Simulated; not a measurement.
# P4Nb4O4, a composed functional: a self-consistent calculation at fixed positions

Program: an electronic-structure code (development build), plane waves with its own PAW datasets. The cell is a known structure type with other elements put in, at an estimated volume. It was generated, and needn't be a real material.

## Input

Lengths are in Å, energies in eV and positions fractional. Keys for the starting density, mixing and convergence are left out.

```yaml
crystal:
  lattice:
    - [6.37710576, 0.0, 0.0]
    - [0.0, 3.30667526, 0.0]
    - [0.0, 0.0, 7.72076091]
  atoms:
    - { symbol: P, position: [0.2622, 0.25, 0.6426] }
    - { symbol: P, position: [0.2378, 0.75, 0.1426] }
    - { symbol: P, position: [0.7622, 0.25, 0.8574] }
    - { symbol: P, position: [0.7378, 0.75, 0.3574] }
    - { symbol: Nb, position: [0.13994, 0.25, 0.93965] }
    - { symbol: Nb, position: [0.36006, 0.75, 0.43965] }
    - { symbol: Nb, position: [0.63994, 0.25, 0.56035] }
    - { symbol: Nb, position: [0.86006, 0.75, 0.06035] }
    - { symbol: O, position: [0.0332, 0.25, 0.33141] }
    - { symbol: O, position: [0.4668, 0.75, 0.83141] }
    - { symbol: O, position: [0.5332, 0.25, 0.16859] }
    - { symbol: O, position: [0.9668, 0.75, 0.66859] }
kpoints:
  mp_grid: { grid: [3, 5, 3], shift: [0.0, 0.5, 0.5] }
magnetization:
  spin_polarized: false
scf:
  occupations: { method: fermi_dirac, width: 0.031 }
  lower_state_search: "off"
hamiltonian:
  pseudopotentials: { kind: paw }
  xc:
    exchange: { pbe: { weight: 1.0, kappa: 1.176, mu: 0.2089 } }
    correlation: pbesol
basis:
  ecutwfc: 420
```

## Result

- Free energy: -23523.5785 eV per cell, -1960.2982 eV per atom (its zero depends on the PAW datasets)
- Energy extrapolated to zero smearing: -23523.5553 eV per cell
- Valence electrons: 96
- k-points at the start of the run: 12
- Spin: not polarised

Electrons near each atom are the smooth valence density's integral over a sphere (radii in Å: P 1.39, Nb 1.40, O 0.95). The spheres may overlap, only waves up to 11 Å⁻¹ are summed, and the values aren't ionic charges.

| Atom | Electrons |
|---|---|
| P 1 | 4.91 |
| P 2 | 4.91 |
| P 3 | 4.91 |
| P 4 | 4.91 |
| Nb 5 | 11.84 |
| Nb 6 | 11.84 |
| Nb 7 | 11.84 |
| Nb 8 | 11.84 |
| O 9 | 5.37 |
| O 10 | 5.37 |
| O 11 | 5.37 |
| O 12 | 5.37 |

Long-wave Fourier components of the smooth valence density, as its integral over the cell times exp(-iG·r), in electrons:

| h k l | d, Å | Re | Im |
|---|---|---|---|
| 1 0 1 | 4.917 | 14.1 | 0.00 |
| 1 0 -1 | 4.917 | 14.1 | 0.00 |
| 0 0 2 | 3.860 | 12.5 | 0.00 |
| 1 0 2 | 3.302 | 10.7 | 0.00 |
| 1 0 -2 | 3.302 | -10.7 | 0.00 |
| 2 0 0 | 3.189 | 3.58 | 0.00 |
| 0 1 1 | 3.040 | 0.32 | 0.00 |
| 0 1 -1 | 3.040 | -0.32 | 0.00 |
| 2 0 1 | 2.947 | 2.63 | 0.00 |
| 2 0 -1 | 2.947 | -2.63 | 0.00 |
| 1 1 1 | 2.744 | -12.3 | 0.00 |
| 1 1 -1 | 2.744 | -12.3 | 0.00 |
| 1 -1 1 | 2.744 | 12.3 | 0.00 |
| 1 -1 -1 | 2.744 | 12.3 | 0.00 |

This state isn't known to be the ground state.
